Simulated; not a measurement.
# Ni3Se4, r2SCAN: a self-consistent calculation at fixed positions

Program: an electronic-structure code (development build), plane waves with its own PAW datasets. The cell is strained, with displaced atoms. It was generated, and needn't be a real material.

## Input

Lengths are in Å, energies in eV and positions fractional. Keys for the starting density, mixing and convergence are left out.

```yaml
crystal:
  lattice:
    - [0.007695, 3.613356, 0.028984]
    - [6.272667, 0.013111, 0.074236]
    - [-3.190528, 1.758448, -5.14175]
  atoms:
    - { symbol: Ni, position: [0.002704, 0.011265, 0.009119] }
    - { symbol: Ni, position: [0.235268, 0.760016, 0.513667] }
    - { symbol: Ni, position: [0.760715, 0.246378, 0.492893] }
    - { symbol: Se, position: [0.122702, 0.198124, 0.730763] }
    - { symbol: Se, position: [0.859195, 0.793396, 0.262323] }
    - { symbol: Se, position: [0.622, 0.709564, 0.738579] }
    - { symbol: Se, position: [0.373817, 0.288115, 0.252219] }
kpoints:
  mp_grid: { grid: [5, 4, 4], shift: [0.5, 0.5, 0.0] }
magnetization:
  spin_polarized: false
scf:
  occupations: { method: gaussian, width: 0.1138 }
  lower_state_search: "off"
hamiltonian:
  pseudopotentials: { kind: paw }
  xc: r2scan
basis:
  ecutwfc: 500
```

## Result

- Free energy: -39450.2415 eV per cell, -5635.7488 eV per atom (its zero depends on the PAW datasets)
- Energy extrapolated to zero smearing: -39450.2288 eV per cell
- Valence electrons: 118
- k-points at the start of the run: 40
- Spin: not polarised

Electrons near each atom are the smooth valence density's integral over a sphere (radii in Å: Ni 1.38, Se 1.40). The spheres may overlap, only waves up to 11 Å⁻¹ are summed, and the values aren't ionic charges.

| Atom | Electrons |
|---|---|
| Ni 1 | 17.90 |
| Ni 2 | 18.00 |
| Ni 3 | 17.95 |
| Se 4 | 15.10 |
| Se 5 | 15.06 |
| Se 6 | 15.20 |
| Se 7 | 15.21 |

Long-wave Fourier components of the smooth valence density, as its integral over the cell times exp(-iG·r), in electrons:

| h k l | d, Å | Re | Im |
|---|---|---|---|
| 0 1 -1 | 5.403 | 17.0 | -0.94 |
| 0 1 0 | 5.293 | 19.0 | -1.01 |
| 0 0 1 | 5.118 | -20.0 | -0.36 |
| 1 0 0 | 3.424 | 15.8 | 0.46 |
| 1 0 1 | 3.390 | 13.7 | -0.52 |
| 1 1 0 | 3.136 | 19.1 | -2.61 |
| 0 2 -1 | 3.136 | 21.3 | -1.92 |
| 1 -1 1 | 3.125 | 17.8 | -0.74 |
| 0 1 -2 | 3.026 | 12.5 | 0.41 |
| 0 1 1 | 2.968 | 9.63 | -1.41 |
| 1 1 -1 | 2.705 | -46.0 | -1.60 |
| 0 2 -2 | 2.702 | 24.3 | -0.99 |
| 1 -1 0 | 2.670 | 22.6 | 0.52 |
| 1 -1 2 | 2.664 | -44.9 | -2.76 |

This state isn't known to be the ground state.
